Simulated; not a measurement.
# Se4Cu2O10, PBE: a self-consistent calculation at fixed positions

Program: an electronic-structure code (development build), plane waves with its own PAW datasets. The cell is strained, with displaced atoms. It was generated, and needn't be a real material.

## Input

Lengths are in Å, energies in eV and positions fractional. Keys for the starting density, mixing and convergence are left out.

```yaml
crystal:
  lattice:
    - [0.039144, 4.814304, 0.074827]
    - [6.326045, -2.357369, 0.051937]
    - [2.95413, -0.089875, -7.234535]
  atoms:
    - { symbol: Se, position: [0.203855, 0.283971, 0.168793] }
    - { symbol: Se, position: [0.922489, 0.721228, 0.328216] }
    - { symbol: Se, position: [0.793591, 0.721397, 0.831544] }
    - { symbol: Se, position: [0.077769, 0.282239, 0.672036] }
    - { symbol: Cu, position: [0.496073, 0.000677, 0.497431] }
    - { symbol: Cu, position: [0.497527, 0.001598, 0.002414] }
    - { symbol: O, position: [0.885527, 0.001466, 0.251722] }
    - { symbol: O, position: [0.124417, 0.00299, 0.745339] }
    - { symbol: O, position: [0.404083, 0.250105, 0.344575] }
    - { symbol: O, position: [0.158221, 0.753073, 0.155356] }
    - { symbol: O, position: [0.603827, 0.754898, 0.65766] }
    - { symbol: O, position: [0.851743, 0.249624, 0.836431] }
    - { symbol: O, position: [0.399715, 0.250195, 0.015] }
    - { symbol: O, position: [0.145616, 0.74633, 0.493604] }
    - { symbol: O, position: [0.604324, 0.749989, 0.986428] }
    - { symbol: O, position: [0.852955, 0.251844, 0.511307] }
kpoints:
  mp_grid: { grid: [4, 3, 3], shift: [0.5, 0.0, 0.0] }
magnetization:
  spin_polarized: false
scf:
  occupations: { method: fermi_dirac }
  lower_state_search: "off"
hamiltonian:
  pseudopotentials: { kind: paw }
  xc: pbe
basis:
  ecutwfc: 420
```

## Result

- Free energy: -40786.4255 eV per cell, -2549.1516 eV per atom (its zero depends on the PAW datasets)
- Energy extrapolated to zero smearing: -40786.3498 eV per cell
- Valence electrons: 162
- k-points at the start of the run: 18
- Spin: not polarised

Electrons near each atom are the smooth valence density's integral over a sphere (radii in Å: Se 1.40, Cu 1.40, O 0.95). The spheres may overlap, only waves up to 11 Å⁻¹ are summed, and the values aren't ionic charges.

| Atom | Electrons |
|---|---|
| Se 1 | 16.53 |
| Se 2 | 16.44 |
| Se 3 | 16.80 |
| Se 4 | 16.82 |
| Cu 5 | 18.98 |
| Cu 6 | 18.85 |
| O 7 | 5.70 |
| O 8 | 5.68 |
| O 9 | 5.81 |
| O 10 | 5.75 |
| O 11 | 5.85 |
| O 12 | 5.85 |
| O 13 | 5.79 |
| O 14 | 5.77 |
| O 15 | 5.82 |
| O 16 | 5.79 |

Long-wave Fourier components of the smooth valence density, as its integral over the cell times exp(-iG·r), in electrons:

| h k l | d, Å | Re | Im |
|---|---|---|---|
| 0 0 1 | 7.273 | 0.08 | -0.22 |
| 0 1 0 | 5.907 | 35.2 | -0.27 |
| 0 1 1 | 5.721 | -0.12 | -0.08 |
| 1 0 0 | 4.498 | 0.02 | -0.71 |
| 1 -1 0 | 4.416 | 0.26 | -0.33 |
| 1 -1 -1 | 4.085 | 30.8 | -0.06 |
| 1 0 1 | 4.029 | -30.1 | 0.66 |
| 0 1 -1 | 3.935 | -0.26 | 0.54 |
| 0 1 2 | 3.772 | 2.16 | 0.46 |
| 1 0 -1 | 3.650 | 2.75 | -0.65 |
| 0 0 2 | 3.636 | 7.60 | -0.66 |
| 1 -1 1 | 3.526 | -3.08 | 0.64 |
| 0 2 1 | 3.170 | -0.27 | -0.83 |
| 1 1 1 | 3.162 | 21.2 | -0.12 |

This state isn't known to be the ground state.
